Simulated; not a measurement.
# Hf2Fe4, r2SCAN with spin-orbit coupling: a self-consistent calculation at fixed positions

Program: an electronic-structure code (development build), plane waves with its own PAW datasets. The cell is a known structure type with other elements put in, at an estimated volume. It was generated, and needn't be a real material.

## Input

Lengths are in Å, energies in eV and positions fractional. Keys for the starting density, mixing and convergence are left out.

```yaml
crystal:
  lattice:
    - [0.0, 3.509914, 3.509914]
    - [3.509914, 0.0, 3.509914]
    - [3.509914, 3.509914, 0.0]
  atoms:
    - { symbol: Hf, position: [0.0, 0.0, 0.0] }
    - { symbol: Hf, position: [0.25, 0.25, 0.25] }
    - { symbol: Fe, position: [0.625, 0.625, 0.625], spin: 4, spin_axis: [0.05452, 0.0602, 0.9967] }
    - { symbol: Fe, position: [0.125, 0.625, 0.625], spin: 4, spin_axis: [0.05452, 0.0602, 0.9967] }
    - { symbol: Fe, position: [0.625, 0.625, 0.125], spin: 4, spin_axis: [0.05452, 0.0602, 0.9967] }
    - { symbol: Fe, position: [0.625, 0.125, 0.625], spin: 4, spin_axis: [0.05452, 0.0602, 0.9967] }
kpoints:
  mp_grid: { grid: [5, 5, 5], shift: [0.0, 0.0, 0.0] }
magnetization:
  noncollinear: true
  spin_orbit: true
scf:
  occupations: { method: gaussian, width: 0.0127 }
hamiltonian:
  pseudopotentials: { kind: paw_fr }
  xc: r2scan
basis:
  ecutwfc: 500
```

## Result

- Free energy: -49355.2107 eV per cell, -8225.8685 eV per atom (its zero depends on the PAW datasets)
- Energy extrapolated to zero smearing: -49355.2105 eV per cell
- Valence electrons: 116
- k-points at the start of the run: 63
- Spin: spinor wavefunctions
- Total spin moment of the cell: about (0.4, 0.4, 7.2) μB

Electrons near each atom are the smooth valence density's integral over a sphere (radii in Å: Hf 1.40, Fe 1.40). The spheres may overlap, only waves up to 11 Å⁻¹ are summed, and the values aren't ionic charges. The spin moments are the program's own, under a smooth weight round each atom that overlaps its neighbours', so an atom can show some of a neighbour's spin and they needn't add up to the total.

| Atom | Electrons | Spin moment (x, y, z), μB |
|---|---|---|
| Hf 1 | 24.02 | -0.03, -0.03, -0.47 |
| Hf 2 | 24.02 | -0.03, -0.03, -0.47 |
| Fe 3 | 15.99 | 0.12, 0.14, 2.27 |
| Fe 4 | 15.99 | 0.12, 0.14, 2.27 |
| Fe 5 | 15.99 | 0.12, 0.14, 2.27 |
| Fe 6 | 15.99 | 0.12, 0.14, 2.27 |

Long-wave Fourier components of the smooth valence density, as its integral over the cell times exp(-iG·r), in electrons:

| h k l | d, Å | Re | Im |
|---|---|---|---|
| 0 1 0 | 4.053 | 1.82 | -1.82 |
| 1 0 0 | 4.053 | 1.82 | -1.82 |
| 0 0 1 | 4.053 | 1.82 | -1.82 |
| 1 1 1 | 4.053 | 1.82 | 1.82 |
| 1 -1 0 | 2.482 | 30.1 | 0.00 |
| 0 1 -1 | 2.482 | 30.1 | 0.00 |
| 1 0 -1 | 2.482 | 30.1 | 0.00 |
| 1 2 1 | 2.482 | 30.1 | 0.00 |
| 2 1 1 | 2.482 | 30.1 | 0.00 |
| 1 1 2 | 2.482 | 30.1 | 0.00 |
| 0 2 1 | 2.117 | 25.4 | 25.4 |
| 1 1 -1 | 2.117 | 25.4 | -25.4 |
| 1 2 0 | 2.117 | 25.4 | 25.4 |
| 1 -1 1 | 2.117 | 25.4 | -25.4 |

This state isn't known to be the ground state.
